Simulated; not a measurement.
# Pb2Sb2O4Cl, PBE: a self-consistent calculation at fixed positions

Program: an electronic-structure code (development build), plane waves with its own PAW datasets. The cell is a crystal's, with a point defect. It was generated, and needn't be a real material.

## Input

Lengths are in Å, energies in eV and positions fractional. Keys for the starting density, mixing and convergence are left out.

```yaml
crystal:
  lattice:
    - [5.553069, -0.046932, 0.028765]
    - [2.827818, -6.084828, 0.135107]
    - [-0.027969, 0.107425, -5.542013]
  atoms:
    - { symbol: Pb, position: [0.438528, 0.233222, 0.780986] }
    - { symbol: Pb, position: [0.638048, 0.759697, 0.279379] }
    - { symbol: Sb, position: [0.085192, 0.812329, 0.736286] }
    - { symbol: Sb, position: [0.966055, 0.136792, 0.212127] }
    - { symbol: O, position: [0.205039, 0.028557, 0.999978] }
    - { symbol: O, position: [0.797831, 0.988115, 0.511222] }
    - { symbol: O, position: [0.820568, 0.987182, 0.994989] }
    - { symbol: O, position: [0.232581, 0.025756, 0.489794] }
    - { symbol: Cl, position: [0.263027, 0.487173, 0.241808] }
kpoints:
  mp_grid: { grid: [4, 3, 3], shift: [0.0, 0.5, 0.5] }
magnetization:
  spin_polarized: false
scf:
  occupations: { method: fermi_dirac }
  lower_state_search: "off"
hamiltonian:
  pseudopotentials: { kind: paw }
  xc: pbe
basis:
  ecutwfc: 420
```

## Result

- Free energy: -40128.0010 eV per cell, -4458.6668 eV per atom (its zero depends on the PAW datasets)
- Energy extrapolated to zero smearing: -40127.9597 eV per cell
- Valence electrons: 89
- k-points at the start of the run: 19
- Spin: not polarised

Electrons near each atom are the smooth valence density's integral over a sphere (radii in Å: Pb 1.40, Sb 1.40, O 0.95, Cl 1.28). The spheres may overlap, only waves up to 11 Å⁻¹ are summed, and the values aren't ionic charges.

| Atom | Electrons |
|---|---|
| Pb 1 | 11.81 |
| Pb 2 | 11.81 |
| Sb 3 | 13.20 |
| Sb 4 | 14.24 |
| O 5 | 5.93 |
| O 6 | 5.70 |
| O 7 | 5.82 |
| O 8 | 5.63 |
| Cl 9 | 6.19 |

Long-wave Fourier components of the smooth valence density, as its integral over the cell times exp(-iG·r), in electrons:

| h k l | d, Å | Re | Im |
|---|---|---|---|
| 0 1 0 | 6.057 | 31.3 | 0.59 |
| 0 0 1 | 5.539 | 2.20 | -5.33 |
| 1 1 0 | 5.080 | 8.79 | 8.00 |
| 1 0 0 | 5.016 | 10.6 | -5.47 |
| 0 1 -1 | 4.170 | 0.84 | -9.28 |
| 0 1 1 | 4.010 | 1.25 | -3.60 |
| 1 1 -1 | 3.792 | 24.9 | -2.65 |
| 1 0 1 | 3.732 | 14.8 | -4.20 |
| 1 0 -1 | 3.704 | -9.69 | 1.63 |
| 1 1 1 | 3.697 | -18.3 | 3.78 |
| 1 2 0 | 3.292 | 10.3 | -6.76 |
| 1 -1 0 | 3.240 | 19.0 | 0.46 |
| 0 2 0 | 3.029 | -1.55 | -4.32 |
| 1 2 -1 | 2.878 | 32.2 | -0.52 |

This state isn't known to be the ground state.
